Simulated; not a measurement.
# Nd2Mg2, PBE: a self-consistent calculation at fixed positions

Program: an electronic-structure code (development build), plane waves with its own PAW datasets. The cell matches entry 1523861 of the Crystallography Open Database, at 0.991 times its volume per atom.

## Input

Lengths are in Å, energies in eV and positions fractional. Keys for the starting density, mixing and convergence are left out.

```yaml
crystal:
  lattice:
    - [3.86907796, 3.86907796, 0.0]
    - [3.86907796, -3.86907796, 0.0]
    - [0.0, 0.0, 3.86907796]
  atoms:
    - { symbol: Nd, position: [0.0, 0.5, 0.5], spin: 3.0 }
    - { symbol: Nd, position: [0.5, 0.0, 0.5], spin: 3.0 }
    - { symbol: Mg, position: [0.0, 0.0, 0.0] }
    - { symbol: Mg, position: [0.5, 0.5, 0.0] }
kpoints:
  mp_grid: { grid: [4, 4, 5], shift: [0.0, 0.0, 0.0] }
magnetization:
  spin_polarized: true
scf:
  occupations: { method: fermi_dirac }
hamiltonian:
  pseudopotentials: { kind: paw }
  xc: pbe
basis:
  ecutwfc: 420
```

## Result

- Free energy: -18509.9115 eV per cell, -4627.4779 eV per atom (its zero depends on the PAW datasets)
- Energy extrapolated to zero smearing: -18509.7600 eV per cell
- Valence electrons: 48
- k-points at the start of the run: 42 (the crystal's symmetry wasn't imposed)
- Spin: collinear
- Total spin moment of the cell: about 8.0 μB

Electrons near each atom are the smooth valence density's integral over a sphere (radii in Å: Nd 1.40, Mg 1.40). The spheres may overlap, only waves up to 11 Å⁻¹ are summed, and the values aren't ionic charges. The spin moments are the program's own, from other spheres that don't overlap.

| Atom | Electrons | Spin moment, μB |
|---|---|---|
| Nd 1 | 11.54 | 3.55 |
| Nd 2 | 11.54 | 3.55 |
| Mg 3 | 8.96 | 0.07 |
| Mg 4 | 8.96 | 0.07 |

Long-wave Fourier components of the smooth valence density, as its integral over the cell times exp(-iG·r), in electrons:

| h k l | d, Å | Re | Im |
|---|---|---|---|
| 0 0 1 | 3.869 | -1.29 | 0.00 |
| 1 1 0 | 3.869 | -1.29 | 0.00 |
| 1 -1 0 | 3.869 | -1.29 | 0.00 |
| 0 2 0 | 2.736 | 25.2 | 0.00 |
| 1 1 1 | 2.736 | 25.2 | 0.00 |
| 1 1 -1 | 2.736 | 25.2 | 0.00 |
| 1 -1 1 | 2.736 | 25.2 | 0.00 |
| 1 -1 -1 | 2.736 | 25.2 | 0.00 |
| 2 0 0 | 2.736 | 25.2 | 0.00 |
| 0 2 1 | 2.234 | 3.74 | 0.00 |
| 0 2 -1 | 2.234 | 3.74 | 0.00 |
| 2 0 1 | 2.234 | 3.74 | 0.00 |
| 2 0 -1 | 2.234 | 3.74 | 0.00 |
| 0 0 2 | 1.935 | 17.3 | 0.00 |

This state isn't known to be the ground state. An open f shell has many self-consistent states, and a run often ends in a higher one.
